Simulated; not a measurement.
# Se4AsSb2, r2SCAN: a self-consistent calculation at fixed positions

Program: an electronic-structure code (development build), plane waves with its own PAW datasets. The cell is a known structure type with other elements put in, then strained and with its atoms displaced. It was generated, and needn't be a real material.

## Input

Lengths are in Å, energies in eV and positions fractional. Keys for the starting density, mixing and convergence are left out.

```yaml
crystal:
  lattice:
    - [-0.084214, 5.905522, 0.019607]
    - [5.818361, -0.084214, 0.158725]
    - [2.704604, 2.890584, -5.83938]
  atoms:
    - { symbol: Se, position: [0.362839, 0.386501, 0.727267] }
    - { symbol: Se, position: [0.574053, 0.055139, 0.280666] }
    - { symbol: Se, position: [0.932041, 0.896059, 0.706057] }
    - { symbol: Se, position: [0.146505, 0.690551, 0.262351] }
    - { symbol: As, position: [0.042662, 0.001028, 0.969506] }
    - { symbol: Sb, position: [0.743065, 0.265176, 0.505685] }
    - { symbol: Sb, position: [0.503877, 0.480985, 0.020173] }
kpoints:
  mp_grid: { grid: [4, 4, 3], shift: [0.0, 0.5, 0.5] }
magnetization:
  spin_polarized: false
scf:
  occupations: { method: fermi_dirac, width: 0.0159 }
  lower_state_search: "off"
hamiltonian:
  pseudopotentials: { kind: paw }
  xc: r2scan
basis:
  ecutwfc: 500
```

## Result

- Free energy: -39773.3555 eV per cell, -5681.9079 eV per atom (its zero depends on the PAW datasets)
- Energy extrapolated to zero smearing: -39773.3532 eV per cell
- Valence electrons: 109
- k-points at the start of the run: 24
- Spin: not polarised

Electrons near each atom are the smooth valence density's integral over a sphere (radii in Å: Se 1.40, As 1.40, Sb 1.40). The spheres may overlap, only waves up to 11 Å⁻¹ are summed, and the values aren't ionic charges.

| Atom | Electrons |
|---|---|
| Se 1 | 15.14 |
| Se 2 | 14.92 |
| Se 3 | 15.00 |
| Se 4 | 14.96 |
| As 5 | 13.91 |
| Sb 6 | 13.04 |
| Sb 7 | 12.93 |

Long-wave Fourier components of the smooth valence density, as its integral over the cell times exp(-iG·r), in electrons:

| h k l | d, Å | Re | Im |
|---|---|---|---|
| 0 0 1 | 5.922 | 3.05 | 0.91 |
| 0 1 0 | 5.333 | 8.20 | -6.05 |
| 1 0 0 | 5.300 | -0.70 | -0.57 |
| 1 0 1 | 5.267 | 0.39 | -4.61 |
| 0 1 1 | 5.107 | 7.47 | 5.72 |
| 1 -1 0 | 4.202 | 11.5 | -9.13 |
| 1 1 1 | 4.082 | 7.76 | -0.10 |
| 1 -1 1 | 3.483 | 27.4 | 43.9 |
| 1 1 0 | 3.432 | 33.3 | 38.3 |
| 1 -1 -1 | 3.373 | 28.0 | -47.7 |
| 0 1 -1 | 3.352 | -8.86 | 10.5 |
| 1 1 2 | 3.294 | 30.0 | -43.7 |
| 1 0 -1 | 3.294 | 0.43 | -21.1 |
| 1 0 2 | 3.270 | 2.01 | 15.5 |

This state isn't known to be the ground state.
